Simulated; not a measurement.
# Cu4Zr2S6, PBE: a self-consistent calculation at fixed positions

Program: an electronic-structure code (development build), plane waves with its own PAW datasets. The cell is a known structure type with other elements put in, then strained and with its atoms displaced. It was generated, and needn't be a real material.

## Input

Lengths are in Å, energies in eV and positions fractional. Keys for the starting density, mixing and convergence are left out.

```yaml
crystal:
  lattice:
    - [7.185872, 0.016768, 0.029977]
    - [0.007975, 3.475227, -0.067288]
    - [-1.175089, -0.18491, 9.256105]
  atoms:
    - { symbol: Cu, position: [0.058332, 0.258575, 0.654618] }
    - { symbol: Cu, position: [0.940302, 0.758529, 0.337824] }
    - { symbol: Cu, position: [0.748296, 0.249573, 0.997608] }
    - { symbol: Cu, position: [0.243349, 0.755418, 0.999738] }
    - { symbol: Zr, position: [0.41091, 0.251623, 0.330036] }
    - { symbol: Zr, position: [0.584008, 0.742657, 0.661507] }
    - { symbol: S, position: [0.127314, 0.261069, 0.188393] }
    - { symbol: S, position: [0.865401, 0.75881, 0.809121] }
    - { symbol: S, position: [0.459692, 0.249293, 0.793642] }
    - { symbol: S, position: [0.534061, 0.753017, 0.20699] }
    - { symbol: S, position: [0.685806, 0.271953, 0.518869] }
    - { symbol: S, position: [0.311964, 0.744567, 0.491715] }
kpoints:
  mp_grid: { grid: [3, 5, 2], shift: [0.5, 0.5, 0.5] }
magnetization:
  spin_polarized: false
scf:
  occupations: { method: fermi_dirac }
  lower_state_search: "off"
hamiltonian:
  pseudopotentials: { kind: paw }
  xc: pbe
basis:
  ecutwfc: 420
```

## Result

- Free energy: -40282.5053 eV per cell, -3356.8754 eV per atom (its zero depends on the PAW datasets)
- Energy extrapolated to zero smearing: -40282.4846 eV per cell
- Valence electrons: 136
- k-points at the start of the run: 15
- Spin: not polarised

Electrons near each atom are the smooth valence density's integral over a sphere (radii in Å: Cu 1.40, Zr 1.40, S 1.32). The spheres may overlap, only waves up to 11 Å⁻¹ are summed, and the values aren't ionic charges.

| Atom | Electrons |
|---|---|
| Cu 1 | 17.93 |
| Cu 2 | 17.94 |
| Cu 3 | 17.96 |
| Cu 4 | 17.95 |
| Zr 5 | 10.65 |
| Zr 6 | 10.77 |
| S 7 | 5.40 |
| S 8 | 5.38 |
| S 9 | 5.53 |
| S 10 | 5.59 |
| S 11 | 5.69 |
| S 12 | 5.63 |

Long-wave Fourier components of the smooth valence density, as its integral over the cell times exp(-iG·r), in electrons:

| h k l | d, Å | Re | Im |
|---|---|---|---|
| 0 0 1 | 9.256 | 1.78 | -0.04 |
| 1 0 0 | 7.132 | 9.32 | -0.19 |
| 1 0 -1 | 6.015 | -1.53 | 0.62 |
| 1 0 1 | 5.344 | -8.51 | -0.41 |
| 0 0 2 | 4.628 | 6.23 | -1.15 |
| 1 0 -2 | 4.118 | 0.34 | -0.08 |
| 1 0 2 | 3.683 | -11.6 | -0.33 |
| 2 0 0 | 3.566 | -0.69 | -1.08 |
| 0 1 0 | 3.473 | -0.37 | 0.04 |
| 2 0 -1 | 3.473 | -59.9 | -0.36 |
| 0 1 -1 | 3.294 | -13.7 | 1.49 |
| 0 1 1 | 3.211 | 16.4 | -1.11 |
| 2 0 1 | 3.200 | -20.4 | -1.68 |
| 1 -1 0 | 3.123 | -11.9 | -0.54 |

This state isn't known to be the ground state.
